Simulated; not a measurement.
# NaAl2Mg2, HSE06: a self-consistent calculation at fixed positions

Program: an electronic-structure code (development build), plane waves with its own PAW datasets. The cell is a known structure type with other elements put in, then strained and with its atoms displaced. It was generated, and needn't be a real material.

## Input

Lengths are in Å, energies in eV and positions fractional. Keys for the starting density, mixing and convergence are left out.

```yaml
crystal:
  lattice:
    - [4.023821, -0.008795, 0.026547]
    - [-2.019527, 3.450482, -0.005414]
    - [0.043599, 0.014906, 6.526894]
  atoms:
    - { symbol: Na, position: [0.023492, 0.012423, 0.011215] }
    - { symbol: Al, position: [0.688701, 0.342008, 0.243532] }
    - { symbol: Al, position: [0.31636, 0.644357, 0.750809] }
    - { symbol: Mg, position: [0.664599, 0.327286, 0.635752] }
    - { symbol: Mg, position: [0.324599, 0.669415, 0.367607] }
kpoints:
  mp_grid: { grid: [3, 3, 2], shift: [0, 0, 0] }
magnetization:
  spin_polarized: false
scf:
  occupations: { method: fermi_dirac, width: 0.0316 }
hamiltonian:
  pseudopotentials: { kind: paw }
  xc: hse06
basis:
  ecutwfc: 420
```

## Result

The hybrid ran on the mesh above. Its free energy and density were then corrected to a 5×5×3 mesh, by adding the change that a PBE run showed between the two meshes.

- Free energy: -6405.3855 eV per cell, -1281.0771 eV per atom (its zero depends on the PAW datasets)
- Valence electrons: 35
- k-points at the start of the run: 10
- Spin: not polarised

Electrons near each atom are the smooth valence density's integral over a sphere (radii in Å: Na 1.40, Al 1.40, Mg 1.40). The spheres may overlap, only waves up to 11 Å⁻¹ are summed, and the values aren't ionic charges.

| Atom | Electrons |
|---|---|
| Na 1 | 8.56 |
| Al 2 | 2.22 |
| Al 3 | 2.22 |
| Mg 4 | 9.40 |
| Mg 5 | 9.41 |

Long-wave Fourier components of the smooth valence density, as its integral over the cell times exp(-iG·r), in electrons:

| h k l | d, Å | Re | Im |
|---|---|---|---|
| 0 0 1 | 6.526 | -3.78 | -0.45 |
| 1 -1 0 | 3.482 | -2.02 | -0.63 |
| 1 0 0 | 3.468 | -0.97 | -1.28 |
| 0 1 0 | 3.446 | -1.11 | -0.66 |
| 0 0 2 | 3.263 | 3.76 | -0.99 |
| 1 -1 1 | 3.083 | 19.9 | -0.71 |
| 1 0 1 | 3.080 | 2.75 | -1.57 |
| 1 -1 -1 | 3.060 | 3.79 | -0.21 |
| 0 1 1 | 3.053 | 19.7 | -1.05 |
| 1 0 -1 | 3.045 | 19.6 | 0.14 |
| 0 1 -1 | 3.042 | 2.68 | -0.13 |
| 1 0 2 | 2.393 | 17.4 | -1.53 |
| 1 -1 2 | 2.392 | -3.84 | -1.26 |
| 0 1 2 | 2.375 | -4.41 | -1.16 |

This state isn't known to be the ground state.
